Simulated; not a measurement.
# LiRhF6, PBE: a self-consistent calculation at fixed positions

Program: an electronic-structure code (development build), plane waves with its own PAW datasets. The cell is disordered. It was generated, and needn't be a real material.

## Input

Lengths are in Å, energies in eV and positions fractional. Keys for the starting density, mixing and convergence are left out.

```yaml
crystal:
  lattice:
    - [5.048199, 0.078286, 0.36798]
    - [1.393187, 4.778884, -0.312503]
    - [-0.416641, 0.563185, 4.25628]
  atoms:
    - { symbol: Li, position: [0.111182, 0.525048, 0.979245] }
    - { symbol: Rh, position: [0.482596, 0.916341, 0.111426] }
    - { symbol: F, position: [0.912674, 0.095703, 0.014265] }
    - { symbol: F, position: [0.599121, 0.390643, 0.805382] }
    - { symbol: F, position: [0.745665, 0.40061, 0.286301] }
    - { symbol: F, position: [0.898933, 0.678769, 0.471065] }
    - { symbol: F, position: [0.782336, 0.072838, 0.560992] }
    - { symbol: F, position: [0.18233, 0.906571, 0.613839] }
kpoints:
  mp_grid: { grid: [4, 4, 4], shift: [0.0, 0.5, 0.5] }
magnetization:
  spin_polarized: false
scf:
  occupations: { method: fermi_dirac }
  lower_state_search: "off"
hamiltonian:
  pseudopotentials: { kind: paw }
  xc: pbe
basis:
  ecutwfc: 420
```

## Result

- Free energy: -11441.0983 eV per cell, -1430.1373 eV per atom (its zero depends on the PAW datasets)
- Energy extrapolated to zero smearing: -11440.8594 eV per cell
- Valence electrons: 62
- k-points at the start of the run: 32
- Spin: not polarised

Electrons near each atom are the smooth valence density's integral over a sphere (radii in Å: Li 1.40, Rh 1.40, F 0.96). The spheres may overlap, only waves up to 11 Å⁻¹ are summed, and the values aren't ionic charges.

| Atom | Electrons |
|---|---|
| Li 1 | 2.26 |
| Rh 2 | 15.34 |
| F 3 | 6.50 |
| F 4 | 6.49 |
| F 5 | 6.46 |
| F 6 | 6.50 |
| F 7 | 6.43 |
| F 8 | 6.51 |

Long-wave Fourier components of the smooth valence density, as the integral over the cell of the density times exp(-iG·r), in electrons:

| h k l | d, Å | Re | Im |
|---|---|---|---|
| 1 0 0 | 4.844 | -2.93 | 14.6 |
| 0 1 0 | 4.770 | 13.1 | 2.42 |
| 0 0 1 | 4.308 | 2.49 | -3.62 |
| 1 1 0 | 4.033 | 7.78 | -6.48 |
| 1 0 -1 | 3.276 | -15.1 | -7.62 |
| 0 1 1 | 3.271 | 7.34 | -5.39 |
| 1 0 1 | 3.165 | -6.99 | 0.12 |
| 0 1 -1 | 3.128 | 0.73 | -2.84 |
| 1 -1 0 | 2.993 | -11.8 | -5.04 |
| 1 1 1 | 2.958 | -10.8 | 4.90 |
| 1 1 -1 | 2.931 | 4.92 | -18.4 |
| 1 -1 -1 | 2.517 | -7.54 | 3.63 |
| 2 1 0 | 2.467 | 1.88 | 13.4 |
| 1 2 0 | 2.438 | 1.84 | -16.6 |

This state isn't known to be the ground state.
